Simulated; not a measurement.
# Ge2Se4Sn, a composed functional: a self-consistent calculation at fixed positions

Program: an electronic-structure code (development build), plane waves with its own PAW datasets. The cell is a crystal's, with a point defect. It was generated, and needn't be a real material.

## Input

Lengths are in Å, energies in eV and positions fractional. Keys for the starting density, mixing and convergence are left out.

```yaml
crystal:
  lattice:
    - [0.122527, 5.694644, -0.03038]
    - [5.719561, 0.122527, -0.036978]
    - [2.954406, 2.935995, -5.090422]
  atoms:
    - { symbol: Ge, position: [0.499226, 0.497373, 0.009542] }
    - { symbol: Se, position: [0.386492, 0.890045, 0.744349] }
    - { symbol: Se, position: [0.109759, 0.13294, 0.25101] }
    - { symbol: Se, position: [0.877944, 0.363648, 0.743102] }
    - { symbol: Se, position: [0.640889, 0.612841, 0.24798] }
    - { symbol: Ge, position: [0.252463, 0.742881, 0.505232] }
    - { symbol: Sn, position: [0.039363, 0.686703, 0.281914] }
kpoints:
  mp_grid: { grid: [4, 4, 4], shift: [0.0, 0.5, 0.0] }
magnetization:
  spin_polarized: false
scf:
  occupations: { method: fermi_dirac, width: 0.014 }
  lower_state_search: "off"
hamiltonian:
  pseudopotentials: { kind: paw }
  xc: { exchange: slater, correlation: pbe }
total_charge: -1
basis:
  ecutwfc: 420
```

## Result

- Free energy: -35552.3672 eV per cell, -5078.9096 eV per atom (its zero depends on the PAW datasets)
- Energy extrapolated to zero smearing: -35552.3661 eV per cell
- Valence electrons: 107
- k-points at the start of the run: 32
- Spin: not polarised

Electrons near each atom are the smooth valence density's integral over a sphere (radii in Å: Ge 1.40, Se 1.40, Sn 1.40). The spheres may overlap, only waves up to 11 Å⁻¹ are summed, and the values aren't ionic charges.

| Atom | Electrons |
|---|---|
| Ge 1 | 13.20 |
| Se 2 | 15.06 |
| Se 3 | 15.18 |
| Se 4 | 15.22 |
| Se 5 | 15.23 |
| Ge 6 | 13.31 |
| Sn 7 | 12.75 |

Long-wave Fourier components of the smooth valence density, as its integral over the cell times exp(-iG·r), in electrons:

| h k l | d, Å | Re | Im |
|---|---|---|---|
| 0 0 1 | 5.056 | -3.25 | -11.3 |
| 0 1 1 | 5.003 | -0.60 | -6.02 |
| 1 0 1 | 4.981 | -15.0 | 0.19 |
| 0 1 0 | 4.949 | -16.3 | 19.0 |
| 1 0 0 | 4.937 | 0.08 | -12.2 |
| 1 1 1 | 4.122 | 9.91 | -1.76 |
| 1 -1 0 | 3.949 | -6.27 | -6.86 |
| 1 1 2 | 3.221 | 16.8 | 35.6 |
| 1 1 0 | 3.169 | 17.6 | -35.8 |
| 1 -1 -1 | 3.115 | 29.2 | 40.6 |
| 1 -1 1 | 3.110 | 13.9 | -39.5 |
| 0 1 2 | 2.920 | -9.47 | 5.04 |
| 1 0 2 | 2.913 | -17.0 | -5.18 |
| 0 1 -1 | 2.887 | -15.6 | -16.4 |

This state isn't known to be the ground state.
